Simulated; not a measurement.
# SrAg2As2, PBEsol: a self-consistent calculation at fixed positions

Program: an electronic-structure code (development build), plane waves with its own PAW datasets. The cell is a crystal's, with a point defect. It was generated, and needn't be a real material.

## Input

Lengths are in Å, energies in eV and positions fractional. Keys for the starting density, mixing and convergence are left out.

```yaml
crystal:
  lattice:
    - [4.435532, -0.020818, -0.075982]
    - [-2.235795, 3.780564, 0.003363]
    - [-0.139096, -0.073198, 8.217306]
  atoms:
    - { symbol: Sr, position: [0.005199, 0.016396, 0.000783] }
    - { symbol: Ag, position: [0.330541, 0.661181, 0.754836] }
    - { symbol: Ag, position: [0.677102, 0.335633, 0.244912] }
    - { symbol: As, position: [0.321011, 0.657661, 0.249712] }
    - { symbol: As, position: [0.660434, 0.333954, 0.748031] }
kpoints:
  mp_grid: { grid: [5, 5, 3], shift: [0.0, 0.5, 0.5] }
magnetization:
  spin_polarized: false
scf:
  occupations: { method: fermi_dirac }
  lower_state_search: "off"
hamiltonian:
  pseudopotentials: { kind: paw }
  xc: pbesol
basis:
  ecutwfc: 420
```

## Result

- Free energy: -28163.1639 eV per cell, -5632.6328 eV per atom (its zero depends on the PAW datasets)
- Energy extrapolated to zero smearing: -28163.0826 eV per cell
- Valence electrons: 78
- k-points at the start of the run: 38
- Spin: not polarised

Electrons near each atom are the smooth valence density's integral over a sphere (radii in Å: Sr 1.40, Ag 1.40, As 1.40). The spheres may overlap, only waves up to 11 Å⁻¹ are summed, and the values aren't ionic charges.

| Atom | Electrons |
|---|---|
| Sr 1 | 8.08 |
| Ag 2 | 18.15 |
| Ag 3 | 18.16 |
| As 4 | 14.05 |
| As 5 | 14.04 |

Long-wave Fourier components of the smooth valence density, as its integral over the cell times exp(-iG·r), in electrons:

| h k l | d, Å | Re | Im |
|---|---|---|---|
| 0 0 1 | 8.213 | 9.66 | -0.04 |
| 0 0 2 | 4.106 | -47.5 | -0.45 |
| 1 -1 0 | 3.838 | -20.4 | 0.58 |
| 1 0 0 | 3.805 | -18.7 | -0.52 |
| 0 1 0 | 3.770 | -21.3 | -1.07 |
| 1 -1 -1 | 3.505 | 9.59 | -0.88 |
| 1 0 -1 | 3.505 | -0.31 | 1.46 |
| 1 -1 1 | 3.451 | 0.30 | 1.91 |
| 0 1 -1 | 3.450 | 9.79 | -0.68 |
| 1 0 1 | 3.403 | 10.1 | -2.00 |
| 0 1 1 | 3.402 | -0.12 | -0.21 |
| 1 0 -2 | 2.846 | 23.3 | 0.06 |
| 1 -1 -2 | 2.833 | 27.6 | 0.02 |
| 0 1 -2 | 2.803 | 28.2 | -0.16 |

This state isn't known to be the ground state.
